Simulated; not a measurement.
# DyC2Ni, PBE: a self-consistent calculation at fixed positions

Program: an electronic-structure code (development build), plane waves with its own PAW datasets. The cell is disordered. It was generated, and needn't be a real material.

## Input

Lengths are in Å, energies in eV and positions fractional. Keys for the starting density, mixing and convergence are left out.

```yaml
crystal:
  lattice:
    - [4.041526, 0.782165, -0.154085]
    - [0.290063, 3.444161, 0.591049]
    - [0.066182, -0.408011, 3.509994]
  atoms:
    - { symbol: Dy, position: [0.837234, 0.066399, 0.099342] }
    - { symbol: C, position: [0.250518, 0.427096, 0.990226] }
    - { symbol: C, position: [0.963686, 0.552676, 0.604118] }
    - { symbol: Ni, position: [0.46424, 0.742802, 0.637751] }
kpoints:
  mp_grid: { grid: [5, 5, 5], shift: [0.5, 0.5, 0.0] }
magnetization:
  spin_polarized: false
scf:
  occupations: { method: fermi_dirac }
  lower_state_search: "off"
hamiltonian:
  pseudopotentials: { kind: paw }
  xc: pbe
basis:
  ecutwfc: 420
```

## Result

- Free energy: -16941.3163 eV per cell, -4235.3291 eV per atom (its zero depends on the PAW datasets)
- Energy extrapolated to zero smearing: -16940.9841 eV per cell
- Valence electrons: 46
- k-points at the start of the run: 63
- Spin: not polarised

Electrons near each atom are the smooth valence density's integral over a sphere (radii in Å: Dy 1.40, C 1.06, Ni 1.38). The spheres may overlap, only waves up to 11 Å⁻¹ are summed, and the values aren't ionic charges.

| Atom | Electrons |
|---|---|
| Dy 1 | 18.19 |
| C 2 | 3.65 |
| C 3 | 3.70 |
| Ni 4 | 17.83 |

Long-wave Fourier components of the smooth valence density, as its integral over the cell times exp(-iG·r), in electrons:

| h k l | d, Å | Re | Im |
|---|---|---|---|
| 1 0 0 | 3.970 | -4.13 | 7.20 |
| 0 0 1 | 3.523 | 2.58 | 4.64 |
| 0 1 0 | 3.377 | 7.09 | 8.42 |
| 1 1 0 | 2.992 | 10.7 | -3.59 |
| 1 0 -1 | 2.713 | 3.66 | 19.5 |
| 1 0 1 | 2.563 | 18.5 | -4.37 |
| 0 1 1 | 2.526 | -4.05 | -20.4 |
| 0 1 -1 | 2.358 | 19.6 | -5.33 |
| 1 1 1 | 2.300 | 17.1 | 9.76 |
| 1 -1 0 | 2.291 | -1.24 | 21.9 |
| 1 1 -1 | 2.261 | -6.48 | 16.3 |
| 1 -1 -1 | 1.994 | 5.90 | 4.31 |
| 2 0 0 | 1.985 | 5.46 | 12.7 |
| 2 1 0 | 1.951 | -5.48 | 17.6 |

This state isn't known to be the ground state.
